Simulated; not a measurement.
# Ca2O10RbTa3, PBE: a self-consistent calculation at fixed positions

Program: an electronic-structure code (development build), plane waves with its own PAW datasets. The cell is disordered. It was generated, and needn't be a real material.

## Input

Lengths are in Å, energies in eV and positions fractional. Keys for the starting density, mixing and convergence are left out.

```yaml
crystal:
  lattice:
    - [6.752962, -0.239297, 0.769164]
    - [0.279921, 6.073032, 0.104461]
    - [0.202402, -0.542877, 5.921543]
  atoms:
    - { symbol: Ca, position: [0.66953, 0.184812, 0.617646] }
    - { symbol: Ca, position: [0.368936, 0.584913, 0.719917] }
    - { symbol: O, position: [0.672158, 0.969609, 0.253589] }
    - { symbol: O, position: [0.984291, 0.050402, 0.276299] }
    - { symbol: O, position: [0.580186, 0.748678, 0.408307] }
    - { symbol: O, position: [0.88043, 0.794037, 0.169822] }
    - { symbol: O, position: [0.085992, 0.337648, 0.774676] }
    - { symbol: O, position: [0.0748, 0.632769, 0.010189] }
    - { symbol: O, position: [0.535217, 0.574392, 0.056434] }
    - { symbol: O, position: [0.234827, 0.957353, 0.829645] }
    - { symbol: O, position: [0.030506, 0.318504, 0.393324] }
    - { symbol: O, position: [0.203535, 0.103683, 0.593996] }
    - { symbol: Rb, position: [0.879143, 0.685963, 0.65531] }
    - { symbol: Ta, position: [0.826383, 0.362911, 0.100835] }
    - { symbol: Ta, position: [0.271111, 0.80229, 0.27052] }
    - { symbol: Ta, position: [0.386163, 0.284767, 0.272725] }
kpoints:
  mp_grid: { grid: [3, 3, 3], shift: [0.5, 0.5, 0.0] }
magnetization:
  spin_polarized: false
scf:
  occupations: { method: fermi_dirac }
  lower_state_search: "off"
hamiltonian:
  pseudopotentials: { kind: paw }
  xc: pbe
basis:
  ecutwfc: 420
```

## Result

- Free energy: -42349.0554 eV per cell, -2646.8160 eV per atom (its zero depends on the PAW datasets)
- Energy extrapolated to zero smearing: -42348.8714 eV per cell
- Valence electrons: 128
- k-points at the start of the run: 14
- Spin: not polarised

Electrons near each atom are the smooth valence density's integral over a sphere (radii in Å: Ca 1.40, O 0.95, Rb 1.40, Ta 1.40). The spheres may overlap, only waves up to 11 Å⁻¹ are summed, and the values aren't ionic charges.

| Atom | Electrons |
|---|---|
| Ca 1 | 8.44 |
| Ca 2 | 8.59 |
| O 3 | 5.41 |
| O 4 | 5.42 |
| O 5 | 5.47 |
| O 6 | 5.41 |
| O 7 | 5.42 |
| O 8 | 5.50 |
| O 9 | 5.52 |
| O 10 | 5.37 |
| O 11 | 5.47 |
| O 12 | 5.37 |
| Rb 13 | 7.55 |
| Ta 14 | 10.63 |
| Ta 15 | 10.70 |
| Ta 16 | 10.80 |

Long-wave Fourier components of the smooth valence density, as its integral over the cell times exp(-iG·r), in electrons:

| h k l | d, Å | Re | Im |
|---|---|---|---|
| 1 0 0 | 6.723 | 4.90 | -6.42 |
| 0 1 0 | 6.063 | -4.42 | 0.03 |
| 0 0 1 | 5.866 | -3.61 | -18.7 |
| 1 0 1 | 4.793 | 12.9 | 5.55 |
| 1 1 0 | 4.556 | 5.13 | -6.00 |
| 1 -1 0 | 4.450 | -1.61 | 2.02 |
| 0 1 -1 | 4.384 | -13.4 | 13.9 |
| 1 0 -1 | 4.123 | -1.21 | -0.19 |
| 0 1 1 | 4.066 | -9.96 | -0.83 |
| 1 -1 1 | 3.844 | -4.67 | -10.2 |
| 1 1 1 | 3.681 | 8.62 | -1.65 |
| 1 1 -1 | 3.521 | 4.66 | 1.89 |
| 2 0 0 | 3.361 | -3.52 | 3.15 |
| 1 -1 -1 | 3.307 | -7.49 | -4.20 |

This state isn't known to be the ground state.
